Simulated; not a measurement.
# Gd6Sb2O6, r2SCAN: a self-consistent calculation at fixed positions

Program: an electronic-structure code (development build), plane waves with its own PAW datasets. The cell is a slab in vacuum. It was generated, and needn't be a real material.

## Input

Lengths are in Å, energies in eV and positions fractional. Keys for the starting density, mixing and convergence are left out.

```yaml
crystal:
  lattice:
    - [10.834773, 0.0, 0.0]
    - [0.716048, 3.889388, 0.0]
    - [0.0, 0.0, 20.948737]
  atoms:
    - { symbol: Gd, position: [0.552462, 0.950557, 0.097774], spin: 7.0 }
    - { symbol: Gd, position: [0.394469, 0.543801, 0.232132], spin: 7.0 }
    - { symbol: Gd, position: [0.202103, 0.133285, 0.135108], spin: -7.0 }
    - { symbol: Gd, position: [0.763833, 0.374539, 0.201326], spin: -7.0 }
    - { symbol: Gd, position: [0.89594, 0.794563, 0.044507], spin: 7.0 }
    - { symbol: Gd, position: [0.057967, 0.70389, 0.272587], spin: 7.0 }
    - { symbol: Sb, position: [0.623965, 0.93394, 0.298886] }
    - { symbol: Sb, position: [0.323201, 0.538748, 0.023775] }
    - { symbol: O, position: [0.388361, 0.056184, 0.17491] }
    - { symbol: O, position: [0.560786, 0.497206, 0.144771] }
    - { symbol: O, position: [0.017341, 0.25373, 0.058671] }
    - { symbol: O, position: [0.944387, 0.338475, 0.271624] }
    - { symbol: O, position: [0.178516, 0.678705, 0.18338] }
    - { symbol: O, position: [0.782276, 0.858081, 0.134546] }
kpoints:
  mp_grid: { grid: [2, 5, 1], shift: [0.0, 0.5, 0.0] }
magnetization:
  spin_polarized: true
scf:
  occupations: { method: fermi_dirac, width: 0.0153 }
hamiltonian:
  pseudopotentials: { kind: paw }
  xc: r2scan
basis:
  ecutwfc: 500
```

## Result

- Free energy: -72504.0842 eV per cell, -5178.8632 eV per atom (its zero depends on the PAW datasets)
- Energy extrapolated to zero smearing: -72504.0812 eV per cell
- Valence electrons: 174
- k-points at the start of the run: 6
- Spin: collinear
- Total spin moment of the cell: about 16.0 μB

Electrons near each atom are the smooth valence density's integral over a sphere (radii in Å: Gd 1.40, Sb 1.40, O 0.95). The spheres may overlap, only waves up to 11 Å⁻¹ are summed, and the values aren't ionic charges. The spin moments are the program's own, from other spheres that don't overlap.

| Atom | Electrons | Spin moment, μB |
|---|---|---|
| Gd 1 | 15.78 | 6.74 |
| Gd 2 | 15.60 | 6.89 |
| Gd 3 | 15.86 | -6.77 |
| Gd 4 | 15.59 | -6.90 |
| Gd 5 | 15.60 | 6.89 |
| Gd 6 | 15.78 | 6.79 |
| Sb 7 | 13.06 | 0.02 |
| Sb 8 | 13.00 | 0.19 |
| O 9 | 5.77 | 0.00 |
| O 10 | 5.75 | 0.00 |
| O 11 | 5.58 | -0.02 |
| O 12 | 5.66 | -0.03 |
| O 13 | 5.75 | 0.01 |
| O 14 | 5.67 | 0.00 |

Long-wave Fourier components of the smooth valence density, as its integral over the cell times exp(-iG·r), in electrons:

| h k l | d, Å | Re | Im |
|---|---|---|---|
| 0 0 1 | 20.949 | 75.7 | -125 |
| 1 0 0 | 10.656 | -5.34 | -2.56 |
| 0 0 2 | 10.474 | -37.6 | -69.5 |
| 1 0 1 | 9.498 | -1.18 | -0.94 |
| 1 0 -1 | 9.498 | -3.23 | -13.2 |
| 1 0 2 | 7.470 | -0.82 | 4.72 |
| 1 0 -2 | 7.470 | 11.1 | -12.1 |
| 0 0 3 | 6.983 | -11.6 | 2.51 |
| 1 0 3 | 5.840 | 16.1 | 7.90 |
| 1 0 -3 | 5.840 | 13.5 | 1.92 |
| 2 0 0 | 5.328 | 1.83 | 2.92 |
| 0 0 4 | 5.237 | 18.2 | -18.7 |
| 2 0 1 | 5.163 | -13.4 | 14.4 |
| 2 0 -1 | 5.163 | 3.14 | 17.2 |

This state isn't known to be the ground state.
